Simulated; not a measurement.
# CdPtC6N6, PBE: a self-consistent calculation at fixed positions

Program: an electronic-structure code (development build), plane waves with its own PAW datasets. The cell is a known structure type with other elements put in, at an estimated volume. It was generated, and needn't be a real material.

## Input

Lengths are in Å, energies in eV and positions fractional. Keys for the starting density, mixing and convergence are left out.

```yaml
crystal:
  lattice:
    - [0.0, 5.464473, 5.464473]
    - [5.464473, 0.0, 5.464473]
    - [5.464473, 5.464473, 0.0]
  atoms:
    - { symbol: Cd, position: [0.5, 0.5, 0.5] }
    - { symbol: Pt, position: [0.0, 0.0, 0.0] }
    - { symbol: C, position: [0.1931, 0.1931, 0.8069] }
    - { symbol: C, position: [0.8069, 0.8069, 0.1931] }
    - { symbol: C, position: [0.8069, 0.1931, 0.1931] }
    - { symbol: C, position: [0.1931, 0.8069, 0.8069] }
    - { symbol: C, position: [0.1931, 0.8069, 0.1931] }
    - { symbol: C, position: [0.8069, 0.1931, 0.8069] }
    - { symbol: "N", position: [0.2967, 0.2967, 0.7033] }
    - { symbol: "N", position: [0.7033, 0.7033, 0.2967] }
    - { symbol: "N", position: [0.7033, 0.2967, 0.2967] }
    - { symbol: "N", position: [0.2967, 0.7033, 0.7033] }
    - { symbol: "N", position: [0.2967, 0.7033, 0.2967] }
    - { symbol: "N", position: [0.7033, 0.2967, 0.7033] }
kpoints:
  mp_grid: { grid: [3, 3, 3], shift: [0.0, 0.0, 0.0] }
magnetization:
  spin_polarized: false
scf:
  occupations: { method: fermi_dirac, width: 0.0583 }
  lower_state_search: "off"
hamiltonian:
  pseudopotentials: { kind: paw }
  xc: pbe
basis:
  ecutwfc: 420
```

## Result

- Free energy: -24581.3323 eV per cell, -1755.8095 eV per atom (its zero depends on the PAW datasets)
- Energy extrapolated to zero smearing: -24581.3323 eV per cell
- Valence electrons: 92
- k-points at the start of the run: 4
- Spin: not polarised

Electrons near each atom are the smooth valence density's integral over a sphere (radii in Å: Cd 1.40, Pt 1.40, C 1.06, N 1.02). The spheres may overlap, only waves up to 11 Å⁻¹ are summed, and the values aren't ionic charges.

| Atom | Electrons |
|---|---|
| Cd 1 | 18.91 |
| Pt 2 | 17.30 |
| C 3 | 4.71 |
| C 4 | 4.71 |
| C 5 | 4.71 |
| C 6 | 4.71 |
| C 7 | 4.71 |
| C 8 | 4.71 |
| N 9 | 5.40 |
| N 10 | 5.40 |
| N 11 | 5.40 |
| N 12 | 5.40 |
| N 13 | 5.40 |
| N 14 | 5.40 |

Long-wave Fourier components of the smooth valence density, as its integral over the cell times exp(-iG·r), in electrons:

| h k l | d, Å | Re | Im |
|---|---|---|---|
| 0 0 1 | 6.310 | -2.96 | 0.00 |
| 0 1 0 | 6.310 | -2.96 | 0.00 |
| 1 0 0 | 6.310 | -2.96 | 0.00 |
| 1 1 1 | 6.310 | -2.96 | 0.00 |
| 0 1 1 | 5.465 | 51.0 | 0.00 |
| 1 0 1 | 5.465 | 51.0 | 0.00 |
| 1 1 0 | 5.465 | 51.0 | 0.00 |
| 0 1 -1 | 3.864 | 20.2 | 0.00 |
| 1 0 -1 | 3.864 | 20.2 | 0.00 |
| 1 1 2 | 3.864 | 20.2 | 0.00 |
| 1 2 1 | 3.864 | 20.2 | 0.00 |
| 1 -1 0 | 3.864 | 20.2 | 0.00 |
| 2 1 1 | 3.864 | 20.2 | 0.00 |
| 0 1 2 | 3.295 | -2.11 | 0.00 |

This state isn't known to be the ground state.
